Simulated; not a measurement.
# As4Ge2Pb2, a composed functional: a self-consistent calculation at fixed positions

Program: an electronic-structure code (development build), plane waves with its own PAW datasets. The cell is a known structure type with other elements put in, at an estimated volume. It was generated, and needn't be a real material.

## Input

Lengths are in Å, energies in eV and positions fractional. Keys for the starting density, mixing and convergence are left out.

```yaml
crystal:
  lattice:
    - [0.0, 6.002845, 0.0]
    - [6.002845, 0.0, 0.0]
    - [3.001423, 3.001423, -5.902268]
  atoms:
    - { symbol: As, position: [0.375, 0.389, 0.75] }
    - { symbol: As, position: [0.611, 0.125, 0.25] }
    - { symbol: As, position: [0.875, 0.861, 0.75] }
    - { symbol: As, position: [0.139, 0.625, 0.25] }
    - { symbol: Ge, position: [0.5, 0.5, 0.0] }
    - { symbol: Ge, position: [0.25, 0.75, 0.5] }
    - { symbol: Pb, position: [0.0, 0.0, 0.0] }
    - { symbol: Pb, position: [0.75, 0.25, 0.5] }
kpoints:
  mp_grid: { grid: [4, 4, 3], shift: [0.0, 0.0, 0.0] }
magnetization:
  spin_polarized: false
scf:
  occupations: { method: fermi_dirac }
  lower_state_search: "off"
hamiltonian:
  pseudopotentials: { kind: paw }
  xc: { exchange: { slater: 0.42, pbe: 0.58 }, correlation: lda }
basis:
  ecutwfc: 420
```

## Result

- Free energy: -51603.5974 eV per cell, -6450.4497 eV per atom (its zero depends on the PAW datasets)
- Energy extrapolated to zero smearing: -51603.4925 eV per cell
- Valence electrons: 116
- k-points at the start of the run: 17
- Spin: not polarised

Electrons near each atom are the smooth valence density's integral over a sphere (radii in Å: As 1.40, Ge 1.40, Pb 1.40). The spheres may overlap, only waves up to 11 Å⁻¹ are summed, and the values aren't ionic charges.

| Atom | Electrons |
|---|---|
| As 1 | 14.21 |
| As 2 | 14.21 |
| As 3 | 14.21 |
| As 4 | 14.21 |
| Ge 5 | 12.96 |
| Ge 6 | 12.96 |
| Pb 7 | 12.28 |
| Pb 8 | 12.28 |

Long-wave Fourier components of the smooth valence density, as its integral over the cell times exp(-iG·r), in electrons:

| h k l | d, Å | Re | Im |
|---|---|---|---|
| 0 1 0 | 5.351 | -2.62 | 2.62 |
| 0 1 1 | 5.351 | -2.62 | -2.63 |
| 1 0 0 | 5.351 | -2.62 | -2.62 |
| 1 0 1 | 5.351 | -2.63 | 2.62 |
| 1 1 2 | 3.446 | 37.8 | -43.8 |
| 1 1 0 | 3.446 | 37.8 | 43.7 |
| 1 -1 1 | 3.446 | 37.8 | 43.7 |
| 1 -1 -1 | 3.446 | 37.8 | -43.7 |
| 0 1 2 | 3.291 | -0.60 | 0.60 |
| 0 1 -1 | 3.291 | -0.60 | -0.60 |
| 1 0 2 | 3.291 | -0.60 | -0.60 |
| 1 0 -1 | 3.291 | -0.60 | 0.60 |
| 0 2 1 | 3.001 | -5.66 | -0.01 |
| 2 0 1 | 3.001 | -5.66 | -0.01 |

This state isn't known to be the ground state.
